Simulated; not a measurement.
# Hf2Si2Se2, r2SCAN: a self-consistent calculation at fixed positions

Program: an electronic-structure code (development build), plane waves with its own PAW datasets. The cell is strained, with displaced atoms. It was generated, and needn't be a real material.

## Input

Lengths are in Å, energies in eV and positions fractional. Keys for the starting density, mixing and convergence are left out.

```yaml
crystal:
  lattice:
    - [3.690162, 0.002305, 0.007221]
    - [0.002305, 3.68202, -0.003454]
    - [0.016552, -0.007917, 8.444729]
  atoms:
    - { symbol: Hf, position: [0.035885, 0.507134, 0.248465] }
    - { symbol: Hf, position: [0.512017, 0.019745, 0.744845] }
    - { symbol: Si, position: [0.012566, 0.990583, 0.002051] }
    - { symbol: Si, position: [0.499842, 0.513977, 0.999773] }
    - { symbol: Se, position: [0.999736, 0.514456, 0.612422] }
    - { symbol: Se, position: [0.51573, 0.996856, 0.384345] }
kpoints:
  mp_grid: { grid: [5, 5, 2], shift: [0.0, 0.0, 0.0] }
magnetization:
  spin_polarized: false
scf:
  occupations: { method: fermi_dirac }
  lower_state_search: "off"
hamiltonian:
  pseudopotentials: { kind: paw }
  xc: r2scan
basis:
  ecutwfc: 500
```

## Result

- Free energy: -43706.7286 eV per cell, -7284.4548 eV per atom (its zero depends on the PAW datasets)
- Energy extrapolated to zero smearing: -43706.7016 eV per cell
- Valence electrons: 92
- k-points at the start of the run: 26
- Spin: not polarised

Electrons near each atom are the smooth valence density's integral over a sphere (radii in Å: Hf 1.40, Si 1.40, Se 1.40). The spheres may overlap, only waves up to 11 Å⁻¹ are summed, and the values aren't ionic charges.

| Atom | Electrons |
|---|---|
| Hf 1 | 23.90 |
| Hf 2 | 23.85 |
| Si 3 | 3.52 |
| Si 4 | 3.53 |
| Se 5 | 15.18 |
| Se 6 | 15.18 |

Long-wave Fourier components of the smooth valence density, as its integral over the cell times exp(-iG·r), in electrons:

| h k l | d, Å | Re | Im |
|---|---|---|---|
| 0 0 1 | 8.445 | -16.5 | -0.29 |
| 0 0 2 | 4.222 | -33.6 | -1.72 |
| 1 0 0 | 3.690 | -0.37 | -1.83 |
| 0 1 0 | 3.682 | -0.09 | 0.08 |
| 1 0 1 | 3.386 | -4.27 | -22.5 |
| 0 1 -1 | 3.377 | -3.28 | -22.4 |
| 1 0 -1 | 3.377 | 5.41 | 20.3 |
| 0 1 1 | 3.373 | 1.95 | 21.0 |
| 0 0 3 | 2.815 | 14.0 | 0.37 |
| 1 0 2 | 2.784 | -0.25 | -17.4 |
| 0 1 -2 | 2.778 | -0.89 | -18.2 |
| 1 0 -2 | 2.773 | 1.76 | 22.3 |
| 0 1 2 | 2.772 | 0.35 | 21.4 |
| 1 1 0 | 2.608 | -48.8 | 8.91 |

This state isn't known to be the ground state.
